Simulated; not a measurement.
# Ni2Cl4, LDA: a self-consistent calculation at fixed positions

Program: an electronic-structure code (development build), plane waves with its own PAW datasets. The cell is a known structure type with other elements put in, at an estimated volume. It was generated, and needn't be a real material.

## Input

Lengths are in Å, energies in eV and positions fractional. Keys for the starting density, mixing and convergence are left out.

```yaml
crystal:
  lattice:
    - [5.54448293, 0.0, 0.0]
    - [0.0, 5.54448293, 0.0]
    - [0.0, 0.0, 3.64467515]
  atoms:
    - { symbol: Ni, position: [0.0, 0.0, 0.0], spin: 2.0 }
    - { symbol: Ni, position: [0.5, 0.5, 0.5], spin: -2.0 }
    - { symbol: Cl, position: [0.304, 0.304, 0.0] }
    - { symbol: Cl, position: [0.696, 0.696, 0.0] }
    - { symbol: Cl, position: [0.804, 0.196, 0.5] }
    - { symbol: Cl, position: [0.196, 0.804, 0.5] }
kpoints:
  mp_grid: { grid: [3, 3, 5], shift: [0.0, 0.0, 0.5] }
magnetization:
  spin_polarized: true
scf:
  occupations: { method: fermi_dirac, width: 0.0104 }
hamiltonian:
  pseudopotentials: { kind: paw }
  xc: lda
basis:
  ecutwfc: 420
```

## Result

- Free energy: -15726.0211 eV per cell, -2621.0035 eV per atom (its zero depends on the PAW datasets)
- Energy extrapolated to zero smearing: -15726.0211 eV per cell
- Valence electrons: 64
- k-points at the start of the run: 12
- Spin: collinear
- Total spin moment of the cell: about 0.0 μB

Electrons near each atom are the smooth valence density's integral over a sphere (radii in Å: Ni 1.38, Cl 1.28). The spheres may overlap, only waves up to 11 Å⁻¹ are summed, and the values aren't ionic charges. The spin moments are the program's own, from other spheres that don't overlap.

| Atom | Electrons | Spin moment, μB |
|---|---|---|
| Ni 1 | 17.48 | 1.16 |
| Ni 2 | 17.48 | -1.16 |
| Cl 3 | 6.20 | -0.06 |
| Cl 4 | 6.20 | -0.06 |
| Cl 5 | 6.20 | 0.06 |
| Cl 6 | 6.20 | 0.06 |

Long-wave Fourier components of the smooth valence density, as its integral over the cell times exp(-iG·r), in electrons:

| h k l | d, Å | Re | Im |
|---|---|---|---|
| 1 1 0 | 3.921 | 31.8 | 0.00 |
| 1 -1 0 | 3.921 | 31.8 | 0.00 |
| 0 1 1 | 3.046 | 22.5 | 0.00 |
| 0 1 -1 | 3.046 | 22.5 | 0.00 |
| 1 0 1 | 3.046 | 22.5 | 0.00 |
| 1 0 -1 | 3.046 | 22.5 | 0.00 |
| 0 2 0 | 2.772 | 16.5 | 0.00 |
| 2 0 0 | 2.772 | 16.5 | 0.00 |
| 1 1 1 | 2.669 | -10.2 | 0.00 |
| 1 1 -1 | 2.669 | -10.2 | 0.00 |
| 1 -1 1 | 2.669 | 10.2 | 0.00 |
| 1 -1 -1 | 2.669 | 10.2 | 0.00 |
| 1 2 0 | 2.480 | 5.94 | 0.00 |
| 1 -2 0 | 2.480 | -5.94 | 0.00 |

This state isn't known to be the ground state.
